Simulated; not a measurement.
# Ni2Cr2O8, a composed functional +U: a self-consistent calculation at fixed positions

Program: an electronic-structure code (development build), plane waves with its own PAW datasets. The cell is a known structure type with other elements put in, then strained and with its atoms displaced. It was generated, and needn't be a real material.

## Input

Lengths are in Å, energies in eV and positions fractional. Keys for the starting density, mixing and convergence are left out.

```yaml
crystal:
  lattice:
    - [2.721829, 4.175047, -0.020507]
    - [2.739755, -4.186966, 0.135772]
    - [-0.130081, 0.117266, -6.262511]
  atoms:
    - { symbol: Ni, position: [0.999812, 0.996526, 0.998706] }
    - { symbol: Ni, position: [0.001478, 0.001756, 0.499817] }
    - { symbol: Cr, position: [0.356078, 0.626927, 0.751605] }
    - { symbol: Cr, position: [0.643385, 0.362036, 0.248019] }
    - { symbol: O, position: [0.235439, 0.76082, 0.962429] }
    - { symbol: O, position: [0.763388, 0.243102, 0.470222] }
    - { symbol: O, position: [0.758343, 0.239976, 0.03228] }
    - { symbol: O, position: [0.241143, 0.760395, 0.528176] }
    - { symbol: O, position: [0.712869, 0.762458, 0.751525] }
    - { symbol: O, position: [0.284988, 0.237139, 0.244427] }
    - { symbol: O, position: [0.764589, 0.716665, 0.248859] }
    - { symbol: O, position: [0.217982, 0.276733, 0.751574] }
kpoints:
  mp_grid: { grid: [4, 4, 3], shift: [0.5, 0.0, 0.5] }
magnetization:
  spin_polarized: false
scf:
  occupations: { method: fermi_dirac, width: 0.0427 }
  lower_state_search: "off"
hamiltonian:
  pseudopotentials: { kind: paw }
  xc:
    exchange: { pbe: { weight: 1.0, kappa: 1.038, mu: 0.1666 } }
    correlation: { pbe: { weight: 1.0, beta: 0.077 } }
  hubbard:
    projectors: all-electron-ortho-atomic
    sites: [{ species: Ni, l: d, u_eff: 1.72 }]
basis:
  ecutwfc: 420
```

## Result

- Free energy: -22853.2624 eV per cell, -1904.4385 eV per atom (its zero depends on the PAW datasets)
- Energy extrapolated to zero smearing: -22853.2240 eV per cell
- Valence electrons: 112
- k-points at the start of the run: 24
- Spin: not polarised

Electrons near each atom are the smooth valence density's integral over a sphere (radii in Å: Ni 1.38, Cr 1.40, O 0.95). The spheres may overlap, only waves up to 11 Å⁻¹ are summed, and the values aren't ionic charges.

| Atom | Electrons |
|---|---|
| Ni 1 | 17.61 |
| Ni 2 | 17.55 |
| Cr 3 | 16.57 |
| Cr 4 | 16.59 |
| O 5 | 5.64 |
| O 6 | 5.56 |
| O 7 | 5.65 |
| O 8 | 5.54 |
| O 9 | 5.72 |
| O 10 | 5.71 |
| O 11 | 5.73 |
| O 12 | 5.77 |

Eigenvalues of the Hubbard occupation matrices (for one spin):

- Ni 1 3d: 0.57 0.70 0.98 0.98 0.98
- Ni 2 3d: 0.53 0.73 0.98 0.98 0.98

Long-wave Fourier components of the smooth valence density, as the integral over the cell of the density times exp(-iG·r), in electrons:

| h k l | d, Å | Re | Im |
|---|---|---|---|
| 0 0 1 | 6.255 | 0.51 | 0.24 |
| 0 1 0 | 4.576 | 16.1 | -0.39 |
| 1 0 0 | 4.563 | 17.8 | -0.08 |
| 1 -1 0 | 4.179 | 25.7 | 0.02 |
| 0 1 -1 | 3.795 | 19.4 | 0.48 |
| 1 0 -1 | 3.712 | -20.4 | -0.52 |
| 1 0 1 | 3.661 | 19.9 | 0.72 |
| 0 1 1 | 3.600 | -19.1 | 0.08 |
| 1 -1 1 | 3.536 | -25.0 | -0.09 |
| 1 -1 -1 | 3.416 | 25.3 | -1.11 |
| 0 0 2 | 3.128 | 6.98 | 0.36 |
| 1 1 0 | 2.729 | 42.8 | -0.11 |
| 0 1 -2 | 2.651 | 39.6 | 0.23 |
| 1 0 -2 | 2.598 | 36.4 | -0.49 |

This state isn't known to be the ground state. Spin polarisation was switched off, and a magnetic state may lie much lower.
